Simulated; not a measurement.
# Pr4O6P, r2SCAN: a self-consistent calculation at fixed positions

Program: an electronic-structure code (development build), plane waves with its own PAW datasets. The cell is a crystal's, with a point defect. It was generated, and needn't be a real material.

## Input

Lengths are in Å, energies in eV and positions fractional. Keys for the starting density, mixing and convergence are left out.

```yaml
crystal:
  lattice:
    - [5.965502, 3.458237, 0.06304]
    - [-2.01207, 3.499059, 0.001862]
    - [0.047671, 0.030874, 6.280098]
  atoms:
    - { symbol: Pr, position: [0.165389, 0.496028, 0.24905] }
    - { symbol: Pr, position: [0.680008, 0.994381, 0.247305] }
    - { symbol: Pr, position: [0.33272, 0.995936, 0.757] }
    - { symbol: Pr, position: [0.829985, 0.487688, 0.749024] }
    - { symbol: O, position: [0.128875, 0.125639, 0.000412] }
    - { symbol: O, position: [0.634336, 0.608619, 0.00315] }
    - { symbol: O, position: [0.381442, 0.612207, 0.006376] }
    - { symbol: O, position: [0.875853, 0.14285, 0.996503] }
    - { symbol: O, position: [0.002502, 0.728575, 0.998779] }
    - { symbol: O, position: [0.499959, 0.246345, 0.996162] }
    - { symbol: P, position: [0.507052, 0.42798, 0.489475] }
kpoints:
  mp_grid: { grid: [3, 5, 3], shift: [0.0, 0.0, 0.5] }
magnetization:
  spin_polarized: false
scf:
  occupations: { method: fermi_dirac }
  lower_state_search: standard
hamiltonian:
  pseudopotentials: { kind: paw }
  xc: r2scan
basis:
  ecutwfc: 500
```

## Result

- Free energy: -31957.8258 eV per cell, -2905.2569 eV per atom (its zero depends on the PAW datasets)
- Energy extrapolated to zero smearing: -31957.3920 eV per cell
- Valence electrons: 93
- k-points at the start of the run: 23
- Spin: not polarised

Electrons near each atom are the smooth valence density's integral over a sphere (radii in Å: Pr 1.40, O 0.95, P 1.39). The spheres may overlap, only waves up to 11 Å⁻¹ are summed, and the values aren't ionic charges.

| Atom | Electrons |
|---|---|
| Pr 1 | 10.66 |
| Pr 2 | 10.66 |
| Pr 3 | 10.69 |
| Pr 4 | 10.71 |
| O 5 | 5.71 |
| O 6 | 5.72 |
| O 7 | 5.70 |
| O 8 | 5.73 |
| O 9 | 5.69 |
| O 10 | 5.70 |
| P 11 | 4.84 |

Long-wave Fourier components of the smooth valence density, as its integral over the cell times exp(-iG·r), in electrons:

| h k l | d, Å | Re | Im |
|---|---|---|---|
| 1 0 0 | 6.894 | -3.53 | 0.95 |
| 0 0 1 | 6.279 | 30.4 | -0.33 |
| 1 0 1 | 4.685 | 3.47 | -0.68 |
| 1 0 -1 | 4.601 | 3.09 | 0.14 |
| 0 1 0 | 4.036 | -4.28 | -2.79 |
| 1 1 0 | 3.489 | -1.55 | 0.28 |
| 1 -1 0 | 3.478 | -2.31 | -1.46 |
| 2 0 0 | 3.447 | -2.95 | 0.08 |
| 0 1 1 | 3.397 | 1.66 | 0.54 |
| 0 1 -1 | 3.394 | 0.30 | -0.34 |
| 0 0 2 | 3.140 | 5.98 | 0.40 |
| 1 1 1 | 3.062 | 26.3 | -0.87 |
| 1 -1 1 | 3.053 | 26.2 | -1.27 |
| 2 0 1 | 3.045 | -13.1 | 0.65 |

This state isn't known to be the ground state.
